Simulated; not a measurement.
# Sn3Hf, r2SCAN: a self-consistent calculation at fixed positions

Program: an electronic-structure code (development build), plane waves with its own PAW datasets. The cell is a known structure type with other elements put in, at an estimated volume. It was generated, and needn't be a real material.

## Input

Lengths are in Å, energies in eV and positions fractional. Keys for the starting density, mixing and convergence are left out.

```yaml
crystal:
  lattice:
    - [4.484346, 0.0, 0.0]
    - [0.0, 4.484346, 0.0]
    - [0.0, 0.0, 4.484346]
  atoms:
    - { symbol: Sn, position: [0.0, 0.5, 0.5] }
    - { symbol: Sn, position: [0.5, 0.0, 0.5] }
    - { symbol: Sn, position: [0.5, 0.5, 0.0] }
    - { symbol: Hf, position: [0.0, 0.0, 0.0] }
kpoints:
  mp_grid: { grid: [4, 4, 4], shift: [0.5, 0.5, 0.5] }
magnetization:
  spin_polarized: false
scf:
  occupations: { method: fermi_dirac }
  lower_state_search: "off"
hamiltonian:
  pseudopotentials: { kind: paw }
  xc: r2scan
basis:
  ecutwfc: 500
```

## Result

- Free energy: -33848.4681 eV per cell, -8462.1170 eV per atom (its zero depends on the PAW datasets)
- Energy extrapolated to zero smearing: -33848.4349 eV per cell
- Valence electrons: 68
- k-points at the start of the run: 4
- Spin: not polarised

Electrons near each atom are the smooth valence density's integral over a sphere (radii in Å: Sn 1.40, Hf 1.40). The spheres may overlap, only waves up to 11 Å⁻¹ are summed, and the values aren't ionic charges.

| Atom | Electrons |
|---|---|
| Sn 1 | 12.34 |
| Sn 2 | 12.34 |
| Sn 3 | 12.34 |
| Hf 4 | 23.85 |

Long-wave Fourier components of the smooth valence density, as its integral over the cell times exp(-iG·r), in electrons:

| h k l | d, Å | Re | Im |
|---|---|---|---|
| 0 0 1 | 4.484 | 10.6 | 0.00 |
| 0 1 0 | 4.484 | 10.6 | 0.00 |
| 1 0 0 | 4.484 | 10.6 | 0.00 |
| 0 1 1 | 3.171 | 9.33 | 0.00 |
| 0 1 -1 | 3.171 | 9.33 | 0.00 |
| 1 0 1 | 3.171 | 9.33 | 0.00 |
| 1 0 -1 | 3.171 | 9.33 | 0.00 |
| 1 1 0 | 3.171 | 9.33 | 0.00 |
| 1 -1 0 | 3.171 | 9.33 | 0.00 |
| 1 1 1 | 2.589 | 36.8 | 0.00 |
| 1 1 -1 | 2.589 | 36.8 | 0.00 |
| 1 -1 1 | 2.589 | 36.8 | 0.00 |
| 1 -1 -1 | 2.589 | 36.8 | 0.00 |
| 0 0 2 | 2.242 | 31.7 | 0.00 |

This state isn't known to be the ground state.
